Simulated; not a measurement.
# Si2Se2Y2, r2SCAN: a self-consistent calculation at fixed positions

Program: an electronic-structure code (development build), plane waves with its own PAW datasets. The cell is a known structure type with other elements put in, then strained and with its atoms displaced. It was generated, and needn't be a real material.

## Input

Lengths are in Å, energies in eV and positions fractional. Keys for the starting density, mixing and convergence are left out.

```yaml
crystal:
  lattice:
    - [3.799225, 0.039558, -0.020693]
    - [0.039558, 3.766884, 0.019776]
    - [-0.047736, 0.04562, 8.72585]
  atoms:
    - { symbol: Si, position: [0.993695, 0.984908, 0.987253] }
    - { symbol: Si, position: [0.490156, 0.53275, 0.0139] }
    - { symbol: Se, position: [0.500125, 0.010689, 0.59694] }
    - { symbol: Se, position: [0.023434, 0.471561, 0.379212] }
    - { symbol: "Y", position: [0.513774, 0.029638, 0.28253] }
    - { symbol: "Y", position: [0.983852, 0.514658, 0.742301] }
kpoints:
  mp_grid: { grid: [5, 5, 2], shift: [0.0, 0.0, 0.0] }
magnetization:
  spin_polarized: false
scf:
  occupations: { method: fermi_dirac, width: 0.0113 }
  lower_state_search: "off"
hamiltonian:
  pseudopotentials: { kind: paw }
  xc: r2scan
basis:
  ecutwfc: 500
```

## Result

- Free energy: -19960.4759 eV per cell, -3326.7460 eV per atom (its zero depends on the PAW datasets)
- Energy extrapolated to zero smearing: -19960.4752 eV per cell
- Valence electrons: 62
- k-points at the start of the run: 26
- Spin: not polarised

Electrons near each atom are the smooth valence density's integral over a sphere (radii in Å: Si 1.40, Se 1.40, Y 1.40). The spheres may overlap, only waves up to 11 Å⁻¹ are summed, and the values aren't ionic charges.

| Atom | Electrons |
|---|---|
| Si 1 | 3.29 |
| Si 2 | 3.26 |
| Se 3 | 15.21 |
| Se 4 | 15.27 |
| Y 5 | 9.00 |
| Y 6 | 8.88 |

Long-wave Fourier components of the smooth valence density, as its integral over the cell times exp(-iG·r), in electrons:

| h k l | d, Å | Re | Im |
|---|---|---|---|
| 0 0 1 | 8.725 | -19.1 | -1.59 |
| 0 0 2 | 4.362 | -4.52 | 3.00 |
| 1 0 0 | 3.798 | -0.16 | -0.60 |
| 0 1 0 | 3.766 | 0.15 | -3.11 |
| 1 0 -1 | 3.497 | 3.56 | 3.75 |
| 0 1 1 | 3.471 | -4.85 | 6.18 |
| 1 0 1 | 3.469 | 0.86 | -1.60 |
| 0 1 -1 | 3.444 | 0.52 | -0.45 |
| 0 0 3 | 2.908 | 15.1 | 1.41 |
| 1 0 -2 | 2.881 | -4.95 | -19.4 |
| 0 1 2 | 2.866 | 5.21 | -17.3 |
| 1 0 2 | 2.849 | -2.04 | 17.3 |
| 0 1 -2 | 2.836 | 1.88 | 17.9 |
| 1 1 0 | 2.703 | -27.9 | 1.56 |

This state isn't known to be the ground state.
